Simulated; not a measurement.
# Sr2ZnN2, HSE06: a self-consistent calculation at fixed positions

Program: an electronic-structure code (development build), plane waves with its own PAW datasets. The cell matches entry 1005019 of the Crystallography Open Database, at 1.005 times its volume per atom.

## Input

Lengths are in Å, energies in eV and positions fractional. Keys for the starting density, mixing and convergence are left out.

```yaml
crystal:
  lattice:
    - [0.0, 3.863503, 0.0]
    - [3.863503, 0.0, 0.0]
    - [1.931752, 1.931752, -6.478741]
  atoms:
    - { symbol: Sr, position: [0.3409, 0.3409, 0.3182] }
    - { symbol: Sr, position: [0.6591, 0.6591, 0.6818] }
    - { symbol: Zn, position: [0.0, 0.0, 0.0] }
    - { symbol: "N", position: [0.1449, 0.1449, 0.7102] }
    - { symbol: "N", position: [0.8551, 0.8551, 0.2898] }
kpoints:
  mp_grid: { grid: [3, 3, 2], shift: [0, 0, 0] }
magnetization:
  spin_polarized: false
scf:
  occupations: { method: cold, width: 0.1641 }
hamiltonian:
  pseudopotentials: { kind: paw }
  xc: hse06
basis:
  ecutwfc: 420
```

## Result

The hybrid ran on the mesh above. Its free energy and density were then corrected to a 5×5×3 mesh, by adding the change that a PBE run showed between the two meshes.

- Free energy: -11182.7697 eV per cell, -2236.5539 eV per atom (its zero depends on the PAW datasets)
- Valence electrons: 42
- k-points at the start of the run: 8
- Spin: not polarised

Electrons near each atom are the smooth valence density's integral over a sphere (radii in Å: Sr 1.40, Zn 1.40, N 1.02). The spheres may overlap, only waves up to 11 Å⁻¹ are summed, and the values aren't ionic charges.

| Atom | Electrons |
|---|---|
| Sr 1 | 8.07 |
| Sr 2 | 8.07 |
| Zn 3 | 11.86 |
| N 4 | 4.75 |
| N 5 | 4.75 |

Long-wave Fourier components of the smooth valence density, as its integral over the cell times exp(-iG·r), in electrons:

| h k l | d, Å | Re | Im |
|---|---|---|---|
| 0 0 1 | 6.479 | 1.67 | 0.00 |
| 0 1 1 | 3.702 | 8.17 | 0.00 |
| 1 0 1 | 3.702 | 8.17 | 0.00 |
| 0 1 0 | 3.702 | 8.17 | 0.00 |
| 1 0 0 | 3.702 | 8.17 | 0.00 |
| 0 0 2 | 3.239 | -4.89 | 0.00 |
| 0 1 2 | 2.880 | 10.8 | 0.00 |
| 0 1 -1 | 2.880 | 10.8 | 0.00 |
| 1 0 2 | 2.880 | 10.8 | 0.00 |
| 1 0 -1 | 2.880 | 10.8 | 0.00 |
| 1 1 1 | 2.732 | 22.6 | 0.00 |
| 1 -1 0 | 2.732 | 22.6 | 0.00 |
| 1 1 0 | 2.517 | 3.02 | 0.00 |
| 1 1 2 | 2.517 | 3.02 | 0.00 |

This state isn't known to be the ground state.
